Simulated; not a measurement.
# In2Mg2, HSE06 with spin-orbit coupling: a self-consistent calculation at fixed positions

Program: an electronic-structure code (development build), plane waves with its own PAW datasets. The cell is a known structure type with other elements put in, at an estimated volume. It was generated, and needn't be a real material.

## Input

Lengths are in Å, energies in eV and positions fractional. Keys for the starting density, mixing and convergence are left out.

```yaml
crystal:
  lattice:
    - [4.43751, 0.0, 0.0]
    - [-2.218755, 3.842998, 0.0]
    - [0.0, 0.0, 5.549393]
  atoms:
    - { symbol: In, position: [0.3333, 0.6667, 0.25] }
    - { symbol: In, position: [0.6666, 0.3333, 0.75] }
    - { symbol: Mg, position: [0.0, 0.0, 0.0] }
    - { symbol: Mg, position: [0.0, 0.0, 0.5] }
kpoints:
  mp_grid: { grid: [3, 3, 2], shift: [0, 0, 0] }
magnetization:
  noncollinear: true
  spin_orbit: true
scf:
  occupations: { method: fermi_dirac }
hamiltonian:
  pseudopotentials: { kind: paw_fr }
  xc: hse06
basis:
  ecutwfc: 420
```

## Result

The hybrid ran on the mesh above. Its free energy and density were then corrected to a 5×5×3 mesh, by adding the change that a PBE run showed between the two meshes.

- Free energy: -15047.1297 eV per cell, -3761.7824 eV per atom (its zero depends on the PAW datasets)
- Valence electrons: 46
- k-points at the start of the run: 8
- Spin: spinor wavefunctions, with every site's spin moment under 0.01 μB

Electrons near each atom are the smooth valence density's integral over a sphere (radii in Å: In 1.40, Mg 1.40). The spheres may overlap, only waves up to 11 Å⁻¹ are summed, and the values aren't ionic charges.

| Atom | Electrons |
|---|---|
| In 1 | 11.47 |
| In 2 | 11.47 |
| Mg 3 | 9.07 |
| Mg 4 | 9.07 |

Long-wave Fourier components of the smooth valence density, as the integral over the cell of the density times exp(-iG·r), in electrons:

| h k l | d, Å | Re | Im |
|---|---|---|---|
| 0 1 0 | 3.843 | 6.58 | 0.00 |
| 1 0 0 | 3.843 | 6.57 | 0.00 |
| 1 -1 0 | 3.843 | 6.57 | 0.00 |
| 0 1 1 | 3.159 | 13.6 | 0.00 |
| 0 1 -1 | 3.159 | -13.6 | 0.00 |
| 1 0 1 | 3.159 | -13.6 | 0.00 |
| 1 0 -1 | 3.159 | 13.6 | 0.00 |
| 1 -1 1 | 3.159 | 13.6 | 0.00 |
| 1 -1 -1 | 3.159 | -13.6 | 0.00 |
| 0 0 2 | 2.775 | -0.61 | 0.00 |
| 0 1 2 | 2.250 | 17.8 | 0.00 |
| 0 1 -2 | 2.250 | 17.8 | 0.00 |
| 1 0 2 | 2.250 | 17.8 | 0.00 |
| 1 0 -2 | 2.250 | 17.8 | 0.00 |

This state isn't known to be the ground state.
